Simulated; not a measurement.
# ErSb, r2SCAN: a self-consistent calculation at fixed positions

Program: an electronic-structure code (development build), plane waves with its own PAW datasets. The cell is a known structure type with other elements put in, then strained and with its atoms displaced. It was generated, and needn't be a real material.

## Input

Lengths are in Å, energies in eV and positions fractional. Keys for the starting density, mixing and convergence are left out.

```yaml
crystal:
  lattice:
    - [0.072858, 3.122452, 3.103996]
    - [3.287818, -0.02443, 3.201284]
    - [3.260262, 3.192184, 0.003126]
  atoms:
    - { symbol: Er, position: [0.932764, 0.091512, 0.935978] }
    - { symbol: Sb, position: [0.425616, 0.482953, 0.512022] }
kpoints:
  mp_grid: { grid: [5, 5, 5], shift: [0.5, 0.5, 0.0] }
magnetization:
  spin_polarized: false
scf:
  occupations: { method: fermi_dirac }
  lower_state_search: standard
hamiltonian:
  pseudopotentials: { kind: paw }
  xc: r2scan
basis:
  ecutwfc: 500
```

## Result

- Free energy: -18597.6413 eV per cell, -9298.8207 eV per atom (its zero depends on the PAW datasets)
- Energy extrapolated to zero smearing: -18597.4508 eV per cell
- Valence electrons: 37
- k-points at the start of the run: 63
- Spin: not polarised

Electrons near each atom are the smooth valence density's integral over a sphere (radii in Å: Er 1.40, Sb 1.40). The spheres may overlap, only waves up to 11 Å⁻¹ are summed, and the values aren't ionic charges.

| Atom | Electrons |
|---|---|
| Er 1 | 19.89 |
| Sb 2 | 13.27 |

Long-wave Fourier components of the smooth valence density, as its integral over the cell times exp(-iG·r), in electrons:

| h k l | d, Å | Re | Im |
|---|---|---|---|
| 0 1 0 | 3.736 | 3.24 | -10.1 |
| 1 1 1 | 3.696 | 6.60 | -1.00 |
| 0 0 1 | 3.693 | 4.55 | 7.19 |
| 1 0 0 | 3.586 | 5.48 | 1.96 |
| 0 1 1 | 3.236 | 24.4 | -2.30 |
| 1 0 1 | 3.168 | 18.8 | 14.5 |
| 1 1 0 | 3.149 | 22.5 | 2.78 |
| 1 2 1 | 2.293 | 16.8 | 0.09 |
| 1 1 2 | 2.281 | 15.5 | 9.92 |
| 0 1 -1 | 2.268 | 13.1 | -8.48 |
| 1 -1 0 | 2.247 | 12.5 | 12.1 |
| 1 0 -1 | 2.222 | 17.1 | 3.62 |
| 2 1 1 | 2.200 | 12.6 | 12.4 |
| 1 2 2 | 1.963 | 5.20 | -2.09 |

This state isn't known to be the ground state.
